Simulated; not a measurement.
# Cd2Te6Ta2, a composed functional: a self-consistent calculation at fixed positions

Program: an electronic-structure code (development build), plane waves with its own PAW datasets. The cell is a known structure type with other elements put in, at an estimated volume. It was generated, and needn't be a real material.

## Input

Lengths are in Å, energies in eV and positions fractional. Keys for the starting density, mixing and convergence are left out.

```yaml
crystal:
  lattice:
    - [3.825731, 0.0, 0.0]
    - [1.912866, -7.968129, 0.0]
    - [0.0, 0.0, -8.782124]
  atoms:
    - { symbol: Cd, position: [0.998, 0.004, 0.75] }
    - { symbol: Cd, position: [0.002, 0.996, 0.25] }
    - { symbol: Te, position: [0.893, 0.214, 0.015] }
    - { symbol: Te, position: [0.107, 0.786, 0.515] }
    - { symbol: Te, position: [0.675, 0.65, 0.836] }
    - { symbol: Te, position: [0.325, 0.35, 0.336] }
    - { symbol: Ta, position: [0.2621, 0.4758, 0.012] }
    - { symbol: Ta, position: [0.7379, 0.5242, 0.512] }
    - { symbol: Te, position: [0.668, 0.664, 0.186] }
    - { symbol: Te, position: [0.332, 0.336, 0.686] }
kpoints:
  mp_grid: { grid: [5, 3, 2], shift: [0.5, 0.5, 0.0] }
magnetization:
  spin_polarized: false
scf:
  occupations: { method: fermi_dirac }
  lower_state_search: "off"
hamiltonian:
  pseudopotentials: { kind: paw }
  xc: { exchange: r2scan, correlation: pbesol }
basis:
  ecutwfc: 500
```

## Result

- Free energy: -78495.1738 eV per cell, -7849.5174 eV per atom (its zero depends on the PAW datasets)
- Energy extrapolated to zero smearing: -78495.0962 eV per cell
- Valence electrons: 162
- k-points at the start of the run: 16
- Spin: not polarised

Electrons near each atom are the smooth valence density's integral over a sphere (radii in Å: Cd 1.40, Te 1.40, Ta 1.40). The spheres may overlap, only waves up to 11 Å⁻¹ are summed, and the values aren't ionic charges.

| Atom | Electrons |
|---|---|
| Cd 1 | 18.63 |
| Cd 2 | 18.63 |
| Te 3 | 14.28 |
| Te 4 | 14.28 |
| Te 5 | 14.24 |
| Te 6 | 14.24 |
| Ta 7 | 11.10 |
| Ta 8 | 11.10 |
| Te 9 | 14.21 |
| Te 10 | 14.21 |

Long-wave Fourier components of the smooth valence density, as its integral over the cell times exp(-iG·r), in electrons:

| h k l | d, Å | Re | Im |
|---|---|---|---|
| 0 1 0 | 7.968 | -11.3 | 0.00 |
| 0 1 1 | 5.901 | 0.73 | -9.15 |
| 0 1 -1 | 5.901 | -0.73 | -9.15 |
| 0 0 2 | 4.391 | -18.8 | -3.33 |
| 0 2 0 | 3.984 | 8.70 | 0.00 |
| 0 1 2 | 3.846 | -27.8 | -1.83 |
| 0 1 -2 | 3.846 | -27.8 | 1.83 |
| 1 0 0 | 3.720 | 25.4 | 0.00 |
| 1 1 0 | 3.720 | 25.4 | 0.00 |
| 0 2 1 | 3.628 | 1.05 | -22.9 |
| 0 2 -1 | 3.628 | -1.05 | -22.9 |
| 1 0 1 | 3.425 | 0.48 | 14.6 |
| 1 0 -1 | 3.425 | -0.48 | 14.6 |
| 1 1 1 | 3.425 | -0.48 | -14.6 |

This state isn't known to be the ground state.
